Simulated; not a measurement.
# YSbNi, r2SCANh: a self-consistent calculation at fixed positions

Program: an electronic-structure code (development build), plane waves with its own PAW datasets. The cell is strained, with displaced atoms. It was generated, and needn't be a real material.

## Input

Lengths are in Å, energies in eV and positions fractional. Keys for the starting density, mixing and convergence are left out.

```yaml
crystal:
  lattice:
    - [0.028454, 3.154839, 3.201386]
    - [3.274924, 0.000746, 3.229094]
    - [3.248685, 3.156308, 0.026985]
  atoms:
    - { symbol: "Y", position: [0.498874, 0.517734, 0.495522] }
    - { symbol: Sb, position: [0.987827, 0.987991, 0.035778] }
    - { symbol: Ni, position: [0.216664, 0.273507, 0.260502], spin: 2.0 }
kpoints:
  mp_grid: { grid: [5, 5, 5], shift: [0, 0, 0] }
magnetization:
  spin_polarized: true
scf:
  occupations: { method: fermi_dirac, width: 0.0444 }
hamiltonian:
  pseudopotentials: { kind: paw }
  xc: r2scanh
basis:
  ecutwfc: 500
```

## Result

- Free energy: -16205.6433 eV per cell, -5401.8811 eV per atom (its zero depends on the PAW datasets)
- Energy extrapolated to zero smearing: -16205.6427 eV per cell
- Valence electrons: 44
- k-points at the start of the run: 63
- Spin: collinear, with every site's spin moment under 0.01 μB

Electrons near each atom are the smooth valence density's integral over a sphere (radii in Å: Y 1.40, Sb 1.40, Ni 1.38). The spheres may overlap, only waves up to 11 Å⁻¹ are summed, and the values aren't ionic charges.

| Atom | Electrons |
|---|---|
| Y 1 | 8.93 |
| Sb 2 | 13.25 |
| Ni 3 | 17.75 |

Long-wave Fourier components of the smooth valence density, as the integral over the cell of the density times exp(-iG·r), in electrons:

| h k l | d, Å | Re | Im |
|---|---|---|---|
| 1 1 1 | 3.717 | 3.99 | 14.8 |
| 0 1 0 | 3.716 | 1.74 | -13.3 |
| 0 0 1 | 3.676 | 2.68 | -17.4 |
| 1 0 0 | 3.674 | 7.03 | -13.9 |
| 0 1 1 | 3.247 | 1.18 | 1.13 |
| 1 1 0 | 3.201 | 0.75 | -0.04 |
| 1 0 1 | 3.155 | 0.79 | -3.19 |
| 1 2 1 | 2.299 | 22.0 | -2.44 |
| 1 1 2 | 2.264 | 21.5 | -2.94 |
| 1 -1 0 | 2.262 | 21.0 | 4.48 |
| 1 0 -1 | 2.261 | 21.0 | 5.06 |
| 0 1 -1 | 2.248 | 21.3 | 0.53 |
| 2 1 1 | 2.247 | 21.4 | 2.14 |
| 1 2 2 | 1.960 | 0.60 | -10.8 |

This state isn't known to be the ground state.
